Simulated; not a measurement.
# TmCl, HSE06: a self-consistent calculation at fixed positions

Program: an electronic-structure code (development build), plane waves with its own PAW datasets. The cell is a known structure type with other elements put in, at an estimated volume. It was generated, and needn't be a real material.

## Input

Lengths are in Å, energies in eV and positions fractional. Keys for the starting density, mixing and convergence are left out.

```yaml
crystal:
  lattice:
    - [0.0, 3.027392, 3.027392]
    - [3.027392, 0.0, 3.027392]
    - [3.027392, 3.027392, 0.0]
  atoms:
    - { symbol: Tm, position: [0.0, 0.0, 0.0] }
    - { symbol: Cl, position: [0.5, 0.5, 0.5] }
kpoints:
  mp_grid: { grid: [3, 3, 3], shift: [0, 0, 0] }
magnetization:
  spin_polarized: false
scf:
  occupations: { method: fermi_dirac, width: 0.0175 }
hamiltonian:
  pseudopotentials: { kind: paw }
  xc: hse06
basis:
  ecutwfc: 420
```

## Result

The hybrid ran on the mesh above. Its free energy and density were then corrected to a 5×5×5 mesh, by adding the change that a PBE run showed between the two meshes.

- Free energy: -13991.3147 eV per cell, -6995.6574 eV per atom (its zero depends on the PAW datasets)
- Valence electrons: 30
- Spin: not polarised

Electrons near each atom are the smooth valence density's integral over a sphere (radii in Å: Tm 1.40, Cl 1.28). The spheres may overlap, only waves up to 11 Å⁻¹ are summed, and the values aren't ionic charges.

| Atom | Electrons |
|---|---|
| Tm 1 | 20.86 |
| Cl 2 | 6.24 |

Long-wave Fourier components of the smooth valence density, as its integral over the cell times exp(-iG·r), in electrons:

| h k l | d, Å | Re | Im |
|---|---|---|---|
| 0 0 1 | 3.496 | 13.0 | 0.00 |
| 0 1 0 | 3.496 | 12.9 | 0.00 |
| 1 0 0 | 3.496 | 13.0 | 0.00 |
| 1 1 1 | 3.496 | 12.9 | 0.00 |
| 0 1 1 | 3.027 | 19.5 | 0.00 |
| 1 0 1 | 3.027 | 19.5 | 0.00 |
| 1 1 0 | 3.027 | 19.5 | 0.00 |
| 0 1 -1 | 2.141 | 14.4 | 0.00 |
| 1 0 -1 | 2.141 | 14.4 | 0.00 |
| 1 1 2 | 2.141 | 14.4 | 0.00 |
| 1 -1 0 | 2.141 | 14.4 | 0.00 |
| 1 2 1 | 2.141 | 14.3 | 0.00 |
| 2 1 1 | 2.141 | 14.4 | 0.00 |
| 0 1 2 | 1.826 | 9.81 | 0.00 |

A later search on this cell and these settings reached a lower state, so the state above isn't the ground state.
